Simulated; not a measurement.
# O6Co2Ba2, r2SCAN +U: a self-consistent calculation at fixed positions

Program: an electronic-structure code (development build), plane waves with its own PAW datasets. The cell is a slab in vacuum. It was generated, and needn't be a real material.

## Input

Lengths are in Å, energies in eV and positions fractional. Keys for the starting density, mixing and convergence are left out.

```yaml
crystal:
  lattice:
    - [5.534753, 0.0, 0.0]
    - [2.668468, 4.797705, 0.0]
    - [0.0, 0.0, 13.690905]
  atoms:
    - { symbol: O, position: [0.288519, 0.861466, 0.121847] }
    - { symbol: O, position: [0.866358, 0.83639, 0.116051] }
    - { symbol: O, position: [0.856622, 0.303328, 0.127496] }
    - { symbol: Co, position: [0.994394, 0.984286, 0.054797], spin: 3.0 }
    - { symbol: Co, position: [0.019061, 0.968713, 0.208089], spin: 3.0 }
    - { symbol: Ba, position: [0.353269, 0.319204, 0.121367] }
    - { symbol: Ba, position: [0.687352, 0.654539, 0.297453] }
    - { symbol: O, position: [0.715551, 0.139849, 0.296329] }
    - { symbol: O, position: [0.155603, 0.139433, 0.298091] }
    - { symbol: O, position: [0.160645, 0.688709, 0.303722] }
kpoints:
  mp_grid: { grid: [4, 4, 1], shift: [0.0, 0.5, 0.0] }
magnetization:
  spin_polarized: true
scf:
  occupations: { method: fermi_dirac, width: 0.0192 }
hamiltonian:
  pseudopotentials: { kind: paw }
  xc: r2scan
  hubbard:
    projectors: all-electron-ortho-atomic
    sites: [{ species: Co, l: d, u_eff: 5.99 }]
basis:
  ecutwfc: 500
```

## Result

- Free energy: -25593.3828 eV per cell, -2559.3383 eV per atom (its zero depends on the PAW datasets)
- Energy extrapolated to zero smearing: -25593.3828 eV per cell
- Valence electrons: 90
- k-points at the start of the run: 8
- Spin: collinear
- Total spin moment of the cell: about 4.0 μB

Electrons near each atom are the smooth valence density's integral over a sphere (radii in Å: O 0.95, Co 1.39, Ba 1.40). The spheres may overlap, only waves up to 11 Å⁻¹ are summed, and the values aren't ionic charges. The spin moments are the program's own, from other spheres that don't overlap.

| Atom | Electrons | Spin moment, μB |
|---|---|---|
| O 1 | 5.87 | 0.18 |
| O 2 | 5.97 | 0.20 |
| O 3 | 5.69 | 0.29 |
| Co 4 | 18.98 | 2.06 |
| Co 5 | 18.49 | -1.67 |
| Ba 6 | 7.36 | 0.00 |
| Ba 7 | 7.35 | -0.01 |
| O 8 | 5.48 | 0.66 |
| O 9 | 5.46 | 0.77 |
| O 10 | 5.48 | 0.67 |

Long-wave Fourier components of the smooth valence density, as its integral over the cell times exp(-iG·r), in electrons:

| h k l | d, Å | Re | Im |
|---|---|---|---|
| 0 0 1 | 13.691 | 31.4 | -66.7 |
| 0 0 2 | 6.846 | -21.0 | -28.7 |
| 1 0 0 | 4.837 | 33.7 | -1.11 |
| 0 1 0 | 4.798 | 32.4 | 4.24 |
| 1 1 0 | 4.751 | 32.4 | 2.95 |
| 0 0 3 | 4.564 | 0.12 | -5.91 |
| 1 0 1 | 4.561 | 17.1 | -23.8 |
| 1 0 -1 | 4.561 | 18.9 | 21.2 |
| 0 1 1 | 4.528 | 21.6 | -20.7 |
| 0 1 -1 | 4.528 | 15.1 | 21.9 |
| 1 1 1 | 4.489 | 18.7 | -18.1 |
| 1 1 -1 | 4.489 | 16.8 | 25.2 |
| 1 0 2 | 3.950 | -4.85 | -16.0 |
| 1 0 -2 | 3.950 | -0.96 | 16.9 |

This state isn't known to be the ground state.
